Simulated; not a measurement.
# Fe2O6La2, r2SCAN: a self-consistent calculation at fixed positions

Program: an electronic-structure code (development build), plane waves with its own PAW datasets. The cell matches entry 1542144 of the Crystallography Open Database, at 0.968 times its volume per atom.

## Input

Lengths are in Å, energies in eV and positions fractional. Keys for the starting density, mixing and convergence are left out.

```yaml
crystal:
  lattice:
    - [3.84839202, 3.84839202, 0.0]
    - [0.0, 3.84839202, 3.84839202]
    - [3.84839202, 0.0, 3.84839202]
  atoms:
    - { symbol: Fe, position: [0.25, 0.25, 0.25] }
    - { symbol: Fe, position: [0.75, 0.75, 0.75] }
    - { symbol: O, position: [0.0, 0.5, 0.5] }
    - { symbol: O, position: [0.5, 0.0, 0.0] }
    - { symbol: O, position: [0.0, 0.5, 0.0] }
    - { symbol: O, position: [0.5, 0.0, 0.5] }
    - { symbol: O, position: [0.0, 0.0, 0.5] }
    - { symbol: O, position: [0.5, 0.5, 0.0] }
    - { symbol: La, position: [0.0, 0.0, 0.0] }
    - { symbol: La, position: [0.5, 0.5, 0.5] }
kpoints:
  mp_grid: { grid: [4, 4, 4], shift: [0.0, 0.0, 0.0] }
magnetization:
  spin_polarized: true
scf:
  occupations: { method: fermi_dirac }
hamiltonian:
  pseudopotentials: { kind: paw }
  xc: r2scan
basis:
  ecutwfc: 500
```

## Result

- Free energy: -24924.0942 eV per cell, -2492.4094 eV per atom (its zero depends on the PAW datasets)
- Energy extrapolated to zero smearing: -24924.0936 eV per cell
- Valence electrons: 90
- k-points at the start of the run: 36 (the crystal's symmetry wasn't imposed)
- Spin: collinear
- Total spin moment of the cell: about 0.0 μB

Electrons near each atom are the smooth valence density's integral over a sphere (radii in Å: Fe 1.40, O 0.95, La 1.40). The spheres may overlap, only waves up to 11 Å⁻¹ are summed, and the values aren't ionic charges. The spin moments are the program's own, from other spheres that don't overlap.

| Atom | Electrons | Spin moment, μB |
|---|---|---|
| Fe 1 | 16.71 | -3.70 |
| Fe 2 | 16.71 | 3.70 |
| O 3 | 5.80 | 0.00 |
| O 4 | 5.80 | 0.00 |
| O 5 | 5.80 | 0.00 |
| O 6 | 5.80 | 0.00 |
| O 7 | 5.80 | 0.00 |
| O 8 | 5.80 | 0.00 |
| La 9 | 8.07 | 0.00 |
| La 10 | 8.07 | 0.00 |

Long-wave Fourier components of the smooth valence density, as the integral over the cell of the density times exp(-iG·r), in electrons:

| h k l | d, Å | Re | Im |
|---|---|---|---|
| 1 1 0 | 3.848 | -24.2 | 0.00 |
| 0 1 1 | 3.848 | -24.2 | 0.00 |
| 1 0 1 | 3.848 | -24.2 | 0.00 |
| 0 1 -1 | 2.721 | 19.3 | 0.00 |
| 1 0 -1 | 2.721 | 19.3 | 0.00 |
| 1 2 1 | 2.721 | 19.3 | 0.00 |
| 1 -1 0 | 2.721 | 19.3 | 0.00 |
| 2 1 1 | 2.721 | 19.3 | 0.00 |
| 1 1 2 | 2.721 | 19.3 | 0.00 |
| 0 2 0 | 2.222 | 6.76 | 0.00 |
| 2 0 0 | 2.222 | 6.76 | 0.00 |
| 0 0 2 | 2.222 | 6.76 | 0.00 |
| 2 2 2 | 2.222 | 6.76 | 0.00 |
| 2 2 0 | 1.924 | 35.8 | 0.00 |

This state isn't known to be the ground state.
